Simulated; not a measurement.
# LuNi3, BLYP: a self-consistent calculation at fixed positions

Program: an electronic-structure code (development build), plane waves with its own PAW datasets. The cell is a known structure type with other elements put in, at an estimated volume. It was generated, and needn't be a real material.

## Input

Lengths are in Å, energies in eV and positions fractional. Keys for the starting density, mixing and convergence are left out.

```yaml
crystal:
  lattice:
    - [3.819035, 0.0, 0.0]
    - [0.0, 3.819035, 0.0]
    - [0.0, 0.0, 3.819035]
  atoms:
    - { symbol: Lu, position: [0.0, 0.0, 0.0] }
    - { symbol: Ni, position: [0.0, 0.5, 0.5] }
    - { symbol: Ni, position: [0.5, 0.0, 0.5] }
    - { symbol: Ni, position: [0.5, 0.5, 0.0] }
kpoints:
  mp_grid: { grid: [5, 5, 5], shift: [0.0, 0.0, 0.0] }
magnetization:
  spin_polarized: false
scf:
  occupations: { method: fermi_dirac, width: 0.0124 }
  lower_state_search: "off"
hamiltonian:
  pseudopotentials: { kind: paw }
  xc: blyp
basis:
  ecutwfc: 420
```

## Result

- Free energy: -32302.2155 eV per cell, -8075.5539 eV per atom (its zero depends on the PAW datasets)
- Energy extrapolated to zero smearing: -32302.2142 eV per cell
- Valence electrons: 79
- k-points at the start of the run: 10
- Spin: not polarised

Electrons near each atom are the smooth valence density's integral over a sphere (radii in Å: Lu 1.40, Ni 1.38). The spheres may overlap, only waves up to 11 Å⁻¹ are summed, and the values aren't ionic charges.

| Atom | Electrons |
|---|---|
| Lu 1 | 23.38 |
| Ni 2 | 17.77 |
| Ni 3 | 17.77 |
| Ni 4 | 17.77 |

Long-wave Fourier components of the smooth valence density, as its integral over the cell times exp(-iG·r), in electrons:

| h k l | d, Å | Re | Im |
|---|---|---|---|
| 0 0 1 | 3.819 | 4.41 | 0.00 |
| 0 1 0 | 3.819 | 4.41 | 0.00 |
| 1 0 0 | 3.819 | 4.41 | 0.00 |
| 0 1 1 | 2.700 | 3.21 | 0.00 |
| 0 1 -1 | 2.700 | 3.21 | 0.00 |
| 1 0 1 | 2.700 | 3.21 | 0.00 |
| 1 0 -1 | 2.700 | 3.21 | 0.00 |
| 1 1 0 | 2.700 | 3.21 | 0.00 |
| 1 -1 0 | 2.700 | 3.21 | 0.00 |
| 1 1 1 | 2.205 | 47.7 | 0.00 |
| 1 1 -1 | 2.205 | 47.7 | 0.00 |
| 1 -1 1 | 2.205 | 47.7 | 0.00 |
| 1 -1 -1 | 2.205 | 47.7 | 0.00 |
| 0 0 2 | 1.909 | 42.2 | 0.00 |

This state isn't known to be the ground state.
